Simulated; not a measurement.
# CGeH4, PBE: a self-consistent calculation at fixed positions

Program: an electronic-structure code (development build), plane waves with its own PAW datasets. The system is an isolated atom, molecule or cluster in a periodic box.

## Input

Lengths are in Å, energies in eV and positions fractional. Keys for the starting density, mixing and convergence are left out.

```yaml
crystal:
  lattice:
    - [12.021536, 0.0, 0.0]
    - [0.0, 12.434874, 0.0]
    - [0.0, 0.0, 12.686431]
  atoms:
    - { symbol: C, position: [0.451066469, 0.472325676, 0.568277635] }
    - { symbol: Ge, position: [0.533899693, 0.499121607, 0.460944049] }
    - { symbol: H, position: [0.432990043, 0.54198918, 0.611612701] }
    - { symbol: H, position: [0.409868471, 0.396244357, 0.577913471] }
    - { symbol: H, position: [0.590131529, 0.603755643, 0.450600194] }
    - { symbol: H, position: [0.561832934, 0.401335445, 0.388387299] }
kpoints:
  mp_grid: { grid: [1, 1, 1], shift: [0.0, 0.0, 0.0] }
magnetization:
  spin_polarized: false
scf:
  occupations: { method: fermi_dirac }
  lower_state_search: "off"
hamiltonian:
  pseudopotentials: { kind: paw }
  xc: pbe
basis:
  ecutwfc: 420
```

## Result

- Free energy: -4607.1411 eV per cell, -767.8569 eV per atom (its zero depends on the PAW datasets)
- Energy extrapolated to zero smearing: -4607.1411 eV per cell
- Valence electrons: 22
- k-points at the start of the run: 1
- Spin: not polarised

Electrons near each atom are the smooth valence density's integral over a sphere (radii in Å: C 1.06, Ge 1.40, H 0.66). The spheres may overlap, only waves up to 11 Å⁻¹ are summed, and the values aren't ionic charges.

| Atom | Electrons |
|---|---|
| C 1 | 4.37 |
| Ge 2 | 13.73 |
| H 3 | 0.92 |
| H 4 | 0.87 |
| H 5 | 0.71 |
| H 6 | 0.66 |

Long-wave Fourier components of the smooth valence density, as its integral over the cell times exp(-iG·r), in electrons:

| h k l | d, Å | Re | Im |
|---|---|---|---|
| 0 0 1 | 12.686 | -20.0 | -1.49 |
| 0 1 0 | 12.435 | -20.7 | -1.10 |
| 1 0 0 | 12.021 | -20.4 | 1.65 |
| 0 1 1 | 8.880 | 19.1 | 2.28 |
| 0 1 -1 | 8.880 | 18.7 | -0.53 |
| 1 0 1 | 8.726 | 20.6 | -0.18 |
| 1 0 -1 | 8.726 | 16.6 | -3.14 |
| 1 1 0 | 8.643 | 18.8 | -0.54 |
| 1 -1 0 | 8.643 | 19.7 | -2.58 |
| 1 1 1 | 7.143 | -19.1 | -0.84 |
| 1 1 -1 | 7.143 | -15.2 | 2.37 |
| 1 -1 1 | 7.143 | -19.7 | 1.18 |
| 1 -1 -1 | 7.143 | -16.4 | 3.61 |
| 0 0 2 | 6.343 | 15.0 | 2.99 |

This state isn't known to be the ground state.
